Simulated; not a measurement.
# Ba2As2Hg2, r2SCAN: a self-consistent calculation at fixed positions

Program: an electronic-structure code (development build), plane waves with its own PAW datasets. The cell is a known structure type with other elements put in, at an estimated volume. It was generated, and needn't be a real material.

## Input

Lengths are in Å, energies in eV and positions fractional. Keys for the starting density, mixing and convergence are left out.

```yaml
crystal:
  lattice:
    - [4.811026, 0.0, 0.0]
    - [-2.405513, 4.166475, 0.0]
    - [0.0, 0.0, 9.622052]
  atoms:
    - { symbol: Ba, position: [0.0, 0.0, 0.0] }
    - { symbol: Ba, position: [0.0, 0.0, 0.5] }
    - { symbol: As, position: [0.3333, 0.6667, 0.75] }
    - { symbol: As, position: [0.6666, 0.3333, 0.25] }
    - { symbol: Hg, position: [0.3333, 0.6667, 0.25] }
    - { symbol: Hg, position: [0.6666, 0.3333, 0.75] }
kpoints:
  mp_grid: { grid: [4, 4, 2], shift: [0.0, 0.0, 0.0] }
magnetization:
  spin_polarized: false
scf:
  occupations: { method: fermi_dirac }
  lower_state_search: "off"
hamiltonian:
  pseudopotentials: { kind: paw }
  xc: r2scan
basis:
  ecutwfc: 500
```

## Result

- Free energy: -49318.3836 eV per cell, -8219.7306 eV per atom (its zero depends on the PAW datasets)
- Energy extrapolated to zero smearing: -49318.3103 eV per cell
- Valence electrons: 90
- k-points at the start of the run: 14
- Spin: not polarised

Electrons near each atom are the smooth valence density's integral over a sphere (radii in Å: Ba 1.40, As 1.40, Hg 1.40). The spheres may overlap, only waves up to 11 Å⁻¹ are summed, and the values aren't ionic charges.

| Atom | Electrons |
|---|---|
| Ba 1 | 7.33 |
| Ba 2 | 7.33 |
| As 3 | 13.96 |
| As 4 | 13.96 |
| Hg 5 | 18.64 |
| Hg 6 | 18.64 |

Long-wave Fourier components of the smooth valence density, as its integral over the cell times exp(-iG·r), in electrons:

| h k l | d, Å | Re | Im |
|---|---|---|---|
| 0 0 2 | 4.811 | -46.0 | 0.00 |
| 0 1 0 | 4.167 | -16.8 | 0.00 |
| 1 0 0 | 4.167 | -16.8 | -0.01 |
| 1 -1 0 | 4.167 | -16.8 | -0.01 |
| 0 1 1 | 3.823 | 5.50 | 0.00 |
| 0 1 -1 | 3.823 | -5.50 | 0.00 |
| 1 0 1 | 3.823 | -5.50 | 0.00 |
| 1 0 -1 | 3.823 | 5.50 | 0.00 |
| 1 -1 1 | 3.823 | 5.50 | 0.00 |
| 1 -1 -1 | 3.823 | -5.50 | 0.00 |
| 0 1 2 | 3.150 | 30.8 | 0.00 |
| 0 1 -2 | 3.150 | 30.8 | 0.00 |
| 1 0 2 | 3.150 | 30.8 | 0.01 |
| 1 0 -2 | 3.150 | 30.8 | 0.01 |

This state isn't known to be the ground state.
